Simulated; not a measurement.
# BaP2Pt2, PBE: a self-consistent calculation at fixed positions

Program: an electronic-structure code (development build), plane waves with its own PAW datasets. The cell is a known structure type with other elements put in, then strained and with its atoms displaced. It was generated, and needn't be a real material.

## Input

Lengths are in Å, energies in eV and positions fractional. Keys for the starting density, mixing and convergence are left out.

```yaml
crystal:
  lattice:
    - [-0.008259, 4.08523, 0.014779]
    - [4.065355, -0.008259, 0.004103]
    - [2.021795, 2.014164, -6.717586]
  atoms:
    - { symbol: Ba, position: [0.002023, 0.0236, 0.975123] }
    - { symbol: P, position: [0.403614, 0.307446, 0.2793] }
    - { symbol: P, position: [0.627761, 0.61782, 0.711817] }
    - { symbol: Pt, position: [0.775116, 0.264417, 0.488128] }
    - { symbol: Pt, position: [0.26209, 0.746044, 0.505357] }
kpoints:
  mp_grid: { grid: [5, 5, 3], shift: [0.0, 0.0, 0.5] }
magnetization:
  spin_polarized: false
scf:
  occupations: { method: fermi_dirac }
  lower_state_search: "off"
hamiltonian:
  pseudopotentials: { kind: paw }
  xc: pbe
basis:
  ecutwfc: 420
```

## Result

- Free energy: -32510.2018 eV per cell, -6502.0404 eV per atom (its zero depends on the PAW datasets)
- Energy extrapolated to zero smearing: -32510.1343 eV per cell
- Valence electrons: 56
- k-points at the start of the run: 38
- Spin: not polarised

Electrons near each atom are the smooth valence density's integral over a sphere (radii in Å: Ba 1.40, P 1.39, Pt 1.40). The spheres may overlap, only waves up to 11 Å⁻¹ are summed, and the values aren't ionic charges.

| Atom | Electrons |
|---|---|
| Ba 1 | 7.36 |
| P 2 | 4.63 |
| P 3 | 4.69 |
| Pt 4 | 17.05 |
| Pt 5 | 17.08 |

Long-wave Fourier components of the smooth valence density, as its integral over the cell times exp(-iG·r), in electrons:

| h k l | d, Å | Re | Im |
|---|---|---|---|
| 0 0 1 | 6.727 | -26.3 | 0.51 |
| 1 0 0 | 3.917 | 1.92 | 0.24 |
| 1 0 1 | 3.901 | 2.73 | 0.88 |
| 0 1 0 | 3.894 | 0.45 | -1.41 |
| 0 1 1 | 3.889 | 1.46 | -0.95 |
| 0 0 2 | 3.363 | 23.4 | 2.01 |
| 1 0 -1 | 3.031 | 4.02 | -0.63 |
| 0 1 -1 | 3.015 | 8.80 | -0.51 |
| 1 0 2 | 3.009 | 5.05 | 0.98 |
| 0 1 2 | 3.009 | 7.23 | 1.37 |
| 1 -1 0 | 2.888 | -14.8 | 1.13 |
| 1 1 1 | 2.876 | -14.4 | 3.23 |
| 1 -1 -1 | 2.657 | 21.9 | -2.11 |
| 1 1 0 | 2.651 | 21.2 | -3.31 |

This state isn't known to be the ground state.
